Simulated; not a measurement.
# Tm4In4, r2SCAN: a self-consistent calculation at fixed positions

Program: an electronic-structure code (development build), plane waves with its own PAW datasets. The cell is strained, with displaced atoms. It was generated, and needn't be a real material.

## Input

Lengths are in Å, energies in eV and positions fractional. Keys for the starting density, mixing and convergence are left out.

```yaml
crystal:
  lattice:
    - [3.780715, 3.670239, -3.881281]
    - [-3.793649, 3.712078, 3.910186]
    - [3.782591, 0.007985, 3.891143]
  atoms:
    - { symbol: Tm, position: [0.272743, 0.264307, 0.487211] }
    - { symbol: Tm, position: [0.744925, 0.736548, 0.463071] }
    - { symbol: Tm, position: [0.528649, 0.993238, 0.038625] }
    - { symbol: Tm, position: [0.035141, 0.517741, 0.002862] }
    - { symbol: In, position: [0.020432, 0.946529, 0.019105] }
    - { symbol: In, position: [0.520828, 0.502729, 0.004085] }
    - { symbol: In, position: [0.819307, 0.287888, 0.453485] }
    - { symbol: In, position: [0.197916, 0.730095, 0.566471] }
kpoints:
  mp_grid: { grid: [3, 3, 4], shift: [0.0, 0.0, 0.0] }
magnetization:
  spin_polarized: false
scf:
  occupations: { method: fermi_dirac, width: 0.0308 }
  lower_state_search: standard
hamiltonian:
  pseudopotentials: { kind: paw }
  xc: r2scan
basis:
  ecutwfc: 500
```

## Result

- Free energy: -74138.1026 eV per cell, -9267.2628 eV per atom (its zero depends on the PAW datasets)
- Energy extrapolated to zero smearing: -74137.9837 eV per cell
- Valence electrons: 144
- k-points at the start of the run: 19
- Spin: not polarised

Electrons near each atom are the smooth valence density's integral over a sphere (radii in Å: Tm 1.40, In 1.40). The spheres may overlap, only waves up to 11 Å⁻¹ are summed, and the values aren't ionic charges.

| Atom | Electrons |
|---|---|
| Tm 1 | 20.84 |
| Tm 2 | 20.89 |
| Tm 3 | 20.82 |
| Tm 4 | 20.98 |
| In 5 | 11.54 |
| In 6 | 11.55 |
| In 7 | 11.57 |
| In 8 | 11.59 |

Long-wave Fourier components of the smooth valence density, as its integral over the cell times exp(-iG·r), in electrons:

| h k l | d, Å | Re | Im |
|---|---|---|---|
| 0 1 0 | 6.128 | -8.21 | 7.30 |
| 1 0 0 | 6.083 | 4.60 | -1.02 |
| 1 -1 0 | 5.431 | -0.23 | -1.63 |
| 0 0 1 | 5.425 | 1.34 | -11.7 |
| 0 1 1 | 4.099 | 2.16 | 2.49 |
| 1 0 -1 | 4.076 | -12.6 | -4.15 |
| 0 1 -1 | 4.025 | 8.38 | 10.9 |
| 1 0 1 | 4.022 | 6.32 | 2.92 |
| 1 -1 -1 | 3.893 | -37.1 | 5.79 |
| 1 -1 1 | 3.785 | -34.0 | -0.86 |
| 1 1 0 | 3.691 | -35.7 | 9.00 |
| 1 -2 0 | 3.261 | -5.08 | -0.50 |
| 2 -1 0 | 3.241 | -13.2 | -2.91 |
| 0 2 0 | 3.064 | -0.63 | 4.08 |

This state isn't known to be the ground state.
